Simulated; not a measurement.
# Cu2C2O6, PBEsol: a self-consistent calculation at fixed positions

Program: an electronic-structure code (development build), plane waves with its own PAW datasets. The cell is strained, with displaced atoms. It was generated, and needn't be a real material.

## Input

Lengths are in Å, energies in eV and positions fractional. Keys for the starting density, mixing and convergence are left out.

```yaml
crystal:
  lattice:
    - [4.798815, -0.03258, -0.001978]
    - [-2.427623, 4.270729, 0.049624]
    - [0.016683, -2.775868, 5.178919]
  atoms:
    - { symbol: Cu, position: [0.98514, 0.973425, 0.977126] }
    - { symbol: Cu, position: [0.48186, 0.988649, 0.472485] }
    - { symbol: C, position: [0.283306, 0.527101, 0.746914] }
    - { symbol: C, position: [0.710201, 0.479699, 0.250663] }
    - { symbol: O, position: [0.543334, 0.510306, 0.756952] }
    - { symbol: O, position: [0.282645, 0.797478, 0.771553] }
    - { symbol: O, position: [0.023109, 0.262456, 0.748256] }
    - { symbol: O, position: [0.476064, 0.478225, 0.263979] }
    - { symbol: O, position: [0.717849, 0.199034, 0.230951] }
    - { symbol: O, position: [0.974721, 0.715198, 0.236397] }
kpoints:
  mp_grid: { grid: [5, 5, 4], shift: [0.5, 0.5, 0.5] }
magnetization:
  spin_polarized: false
scf:
  occupations: { method: fermi_dirac, width: 0.0235 }
  lower_state_search: "off"
hamiltonian:
  pseudopotentials: { kind: paw }
  xc: pbesol
basis:
  ecutwfc: 420
```

## Result

- Free energy: -17028.8896 eV per cell, -1702.8890 eV per atom (its zero depends on the PAW datasets)
- Energy extrapolated to zero smearing: -17028.8843 eV per cell
- Valence electrons: 82
- k-points at the start of the run: 50
- Spin: not polarised

Electrons near each atom are the smooth valence density's integral over a sphere (radii in Å: Cu 1.40, C 1.06, O 0.95). The spheres may overlap, only waves up to 11 Å⁻¹ are summed, and the values aren't ionic charges.

| Atom | Electrons |
|---|---|
| Cu 1 | 18.20 |
| Cu 2 | 18.11 |
| C 3 | 5.97 |
| C 4 | 6.64 |
| O 5 | 5.88 |
| O 6 | 5.90 |
| O 7 | 5.87 |
| O 8 | 6.17 |
| O 9 | 5.80 |
| O 10 | 5.93 |

Long-wave Fourier components of the smooth valence density, as its integral over the cell times exp(-iG·r), in electrons:

| h k l | d, Å | Re | Im |
|---|---|---|---|
| 0 0 1 | 5.210 | 1.56 | -0.48 |
| 0 1 -1 | 4.080 | 2.01 | 2.09 |
| 1 -1 0 | 4.072 | 0.33 | -2.72 |
| 1 0 0 | 4.027 | -3.02 | 0.38 |
| 0 1 0 | 3.772 | 18.0 | 3.40 |
| 1 -1 1 | 3.684 | 16.8 | 4.20 |
| 1 0 -1 | 3.653 | 17.8 | -1.76 |
| 1 -1 -1 | 2.879 | 37.1 | -5.65 |
| 1 0 1 | 2.862 | 39.1 | 7.69 |
| 0 1 -2 | 2.845 | 39.8 | -4.29 |
| 0 0 2 | 2.605 | -1.33 | 8.82 |
| 0 1 1 | 2.547 | -0.74 | 1.86 |
| 1 -1 2 | 2.494 | -0.08 | -0.67 |
| 1 0 -2 | 2.485 | 0.32 | 1.71 |

This state isn't known to be the ground state.
